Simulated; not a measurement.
# Si7Hf7, r2SCAN: a self-consistent calculation at fixed positions

Program: an electronic-structure code (development build), plane waves with its own PAW datasets. The system is an isolated atom, molecule or cluster in a periodic box.

## Input

Lengths are in Å, energies in eV and positions fractional. Keys for the starting density, mixing and convergence are left out.

```yaml
crystal:
  lattice:
    - [15.600083, 0.0, 0.0]
    - [0.0, 16.536916, 0.0]
    - [0.0, 0.0, 14.945615]
  atoms:
    - { symbol: Si, position: [0.313382415, 0.537471551, 0.578494367] }
    - { symbol: Si, position: [0.535248644, 0.704371011, 0.434074495] }
    - { symbol: Si, position: [0.607199249, 0.612471393, 0.512891163] }
    - { symbol: Hf, position: [0.578194305, 0.545627505, 0.672894583] }
    - { symbol: Hf, position: [0.686617585, 0.478271116, 0.479294591] }
    - { symbol: Si, position: [0.525105831, 0.50318336, 0.514485165] }
    - { symbol: Si, position: [0.636406076, 0.435878109, 0.327105417] }
    - { symbol: Hf, position: [0.441451424, 0.634593437, 0.543994118] }
    - { symbol: Hf, position: [0.38128513, 0.485129453, 0.427901202] }
    - { symbol: Hf, position: [0.550414076, 0.56380327, 0.356151168] }
    - { symbol: Si, position: [0.587730561, 0.407476127, 0.593100841] }
    - { symbol: Si, position: [0.508314821, 0.295628989, 0.591422503] }
    - { symbol: Hf, position: [0.423469653, 0.427335844, 0.621916928] }
    - { symbol: Hf, position: [0.536886082, 0.365259917, 0.435913543] }
kpoints:
  mp_grid: { grid: [1, 1, 1], shift: [0.0, 0.0, 0.0] }
magnetization:
  spin_polarized: false
scf:
  occupations: { method: methfessel_paxton, width: 0.0446 }
  lower_state_search: "off"
hamiltonian:
  pseudopotentials: { kind: paw }
  xc: r2scan
basis:
  ecutwfc: 500
```

## Result

- Free energy: -114586.9024 eV per cell, -8184.7787 eV per atom (its zero depends on the PAW datasets)
- Energy extrapolated to zero smearing: -114586.9044 eV per cell
- Valence electrons: 210
- k-points at the start of the run: 1
- Spin: not polarised

Electrons near each atom are the smooth valence density's integral over a sphere (radii in Å: Si 1.40, Hf 1.40). The spheres may overlap, only waves up to 11 Å⁻¹ are summed, and the values aren't ionic charges.

| Atom | Electrons |
|---|---|
| Si 1 | 3.26 |
| Si 2 | 3.47 |
| Si 3 | 3.92 |
| Hf 4 | 23.95 |
| Hf 5 | 24.14 |
| Si 6 | 4.51 |
| Si 7 | 3.45 |
| Hf 8 | 24.07 |
| Hf 9 | 23.92 |
| Hf 10 | 24.05 |
| Si 11 | 4.02 |
| Si 12 | 3.39 |
| Hf 13 | 24.05 |
| Hf 14 | 24.09 |

Long-wave Fourier components of the smooth valence density, as its integral over the cell times exp(-iG·r), in electrons:

| h k l | d, Å | Re | Im |
|---|---|---|---|
| 0 1 0 | 16.537 | -175 | -0.16 |
| 1 0 0 | 15.600 | -168 | 16.6 |
| 0 0 1 | 14.946 | -165 | 4.40 |
| 1 1 0 | 11.348 | 139 | -16.7 |
| 1 -1 0 | 11.348 | 135 | -14.0 |
| 0 1 1 | 11.088 | 133 | -1.59 |
| 0 1 -1 | 11.088 | 138 | 5.72 |
| 1 0 1 | 10.792 | 137 | -15.0 |
| 1 0 -1 | 10.792 | 123 | -4.76 |
| 1 1 1 | 9.038 | -112 | 10.0 |
| 1 1 -1 | 9.038 | -105 | 7.46 |
| 1 -1 1 | 9.038 | -104 | 17.9 |
| 1 -1 -1 | 9.038 | -93.2 | 2.04 |
| 0 2 0 | 8.268 | 98.6 | 0.34 |

This state isn't known to be the ground state.
